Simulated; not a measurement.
# Sn2S2Ni3, r2SCAN +U: a self-consistent calculation at fixed positions

Program: an electronic-structure code (development build), plane waves with its own PAW datasets. The cell is strained, with displaced atoms. It was generated, and needn't be a real material.

## Input

Lengths are in Å, energies in eV and positions fractional. Keys for the starting density, mixing and convergence are left out.

```yaml
crystal:
  lattice:
    - [2.732999, 1.532842, 4.282372]
    - [-2.735232, 1.528438, 4.285338]
    - [-0.00493, -3.197561, 4.332724]
  atoms:
    - { symbol: Sn, position: [0.49764, 0.489767, 0.515394] }
    - { symbol: S, position: [0.218653, 0.217455, 0.221361] }
    - { symbol: S, position: [0.780808, 0.795058, 0.766798] }
    - { symbol: Ni, position: [0.502552, 0.51569, 0.996106], spin: 2.0 }
    - { symbol: Ni, position: [0.023503, 0.505946, 0.495742], spin: -2.0 }
    - { symbol: Ni, position: [0.497961, 0.001013, 0.513629], spin: 2.0 }
    - { symbol: Sn, position: [0.009287, 0.991754, 0.004776] }
kpoints:
  mp_grid: { grid: [4, 4, 4], shift: [0.5, 0.0, 0.5] }
magnetization:
  spin_polarized: true
scf:
  occupations: { method: fermi_dirac, width: 0.0318 }
hamiltonian:
  pseudopotentials: { kind: paw }
  xc: r2scan
  hubbard:
    projectors: all-electron-ortho-atomic
    sites: [{ species: Ni, l: d, u_eff: 3.58 }]
basis:
  ecutwfc: 500
```

## Result

- Free energy: -31422.6665 eV per cell, -4488.9524 eV per atom (its zero depends on the PAW datasets)
- Energy extrapolated to zero smearing: -31422.6638 eV per cell
- Valence electrons: 94
- k-points at the start of the run: 32
- Spin: collinear
- Total spin moment of the cell: about 0.1 μB

Electrons near each atom are the smooth valence density's integral over a sphere (radii in Å: Sn 1.40, S 1.32, Ni 1.38). The spheres may overlap, only waves up to 11 Å⁻¹ are summed, and the values aren't ionic charges. The spin moments are the program's own, from other spheres that don't overlap.

| Atom | Electrons | Spin moment, μB |
|---|---|---|
| Sn 1 | 12.24 | 0.01 |
| S 2 | 5.55 | 0.00 |
| S 3 | 5.75 | 0.00 |
| Ni 4 | 18.15 | 0.35 |
| Ni 5 | 18.16 | -0.33 |
| Ni 6 | 18.25 | 0.13 |
| Sn 7 | 12.22 | 0.00 |

Long-wave Fourier components of the smooth valence density, as the integral over the cell of the density times exp(-iG·r), in electrons:

| h k l | d, Å | Re | Im |
|---|---|---|---|
| 0 0 1 | 4.469 | -14.5 | 2.05 |
| 1 0 0 | 4.430 | -14.3 | -3.04 |
| 0 1 0 | 4.427 | -13.6 | 1.83 |
| 1 1 1 | 4.299 | 42.1 | -5.31 |
| 0 1 1 | 3.839 | -2.25 | 2.26 |
| 1 0 1 | 3.832 | -2.45 | -1.31 |
| 1 1 0 | 3.775 | -2.06 | 1.88 |
| 1 -1 0 | 2.734 | 6.15 | 1.29 |
| 1 0 -1 | 2.732 | 6.28 | 4.58 |
| 0 1 -1 | 2.729 | 6.11 | 1.20 |
| 1 1 2 | 2.690 | 5.06 | 1.83 |
| 1 2 1 | 2.653 | 4.82 | 4.19 |
| 2 1 1 | 2.651 | 3.98 | -2.36 |
| 1 -1 -1 | 2.334 | 35.8 | -0.52 |

This state isn't known to be the ground state.
